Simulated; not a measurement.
# Pb3La, PBE: a self-consistent calculation at fixed positions

Program: an electronic-structure code (development build), plane waves with its own PAW datasets. The cell is a known structure type with other elements put in, then strained and with its atoms displaced. It was generated, and needn't be a real material.

## Input

Lengths are in Å, energies in eV and positions fractional. Keys for the starting density, mixing and convergence are left out.

```yaml
crystal:
  lattice:
    - [4.730148, -0.075991, -0.040812]
    - [-0.075991, 4.853093, 0.007199]
    - [-0.040812, 0.007199, 4.871235]
  atoms:
    - { symbol: Pb, position: [0.051386, 0.507867, 0.444372] }
    - { symbol: Pb, position: [0.460124, 0.975335, 0.488875] }
    - { symbol: Pb, position: [0.457663, 0.513188, 0.044582] }
    - { symbol: La, position: [0.934126, 0.972386, 0.9588] }
kpoints:
  mp_grid: { grid: [4, 4, 4], shift: [0.0, 0.0, 0.5] }
magnetization:
  spin_polarized: false
scf:
  occupations: { method: fermi_dirac }
  lower_state_search: "off"
hamiltonian:
  pseudopotentials: { kind: paw }
  xc: pbe
basis:
  ecutwfc: 420
```

## Result

- Free energy: -41969.9551 eV per cell, -10492.4888 eV per atom (its zero depends on the PAW datasets)
- Energy extrapolated to zero smearing: -41969.9109 eV per cell
- Valence electrons: 53
- k-points at the start of the run: 32
- Spin: not polarised

Electrons near each atom are the smooth valence density's integral over a sphere (radii in Å: Pb 1.40, La 1.40). The spheres may overlap, only waves up to 11 Å⁻¹ are summed, and the values aren't ionic charges.

| Atom | Electrons |
|---|---|
| Pb 1 | 12.19 |
| Pb 2 | 12.15 |
| Pb 3 | 12.19 |
| La 4 | 8.28 |

Long-wave Fourier components of the smooth valence density, as its integral over the cell times exp(-iG·r), in electrons:

| h k l | d, Å | Re | Im |
|---|---|---|---|
| 0 0 1 | 4.871 | -3.56 | -5.54 |
| 0 1 0 | 4.851 | -3.75 | 4.31 |
| 1 0 0 | 4.728 | -4.05 | -5.92 |
| 0 1 1 | 3.442 | -3.71 | 5.72 |
| 1 -1 0 | 3.441 | -3.95 | 5.55 |
| 0 1 -1 | 3.433 | -4.14 | -6.07 |
| 1 0 -1 | 3.422 | -0.82 | 3.16 |
| 1 0 1 | 3.364 | -5.12 | 5.45 |
| 1 1 0 | 3.333 | -3.37 | 3.85 |
| 1 -1 -1 | 2.829 | 21.9 | 0.15 |
| 1 -1 1 | 2.792 | 23.6 | 3.79 |
| 1 1 -1 | 2.764 | 20.9 | 1.88 |
| 1 1 1 | 2.738 | 21.7 | 4.79 |
| 0 0 2 | 2.435 | 17.3 | 2.68 |

This state isn't known to be the ground state.
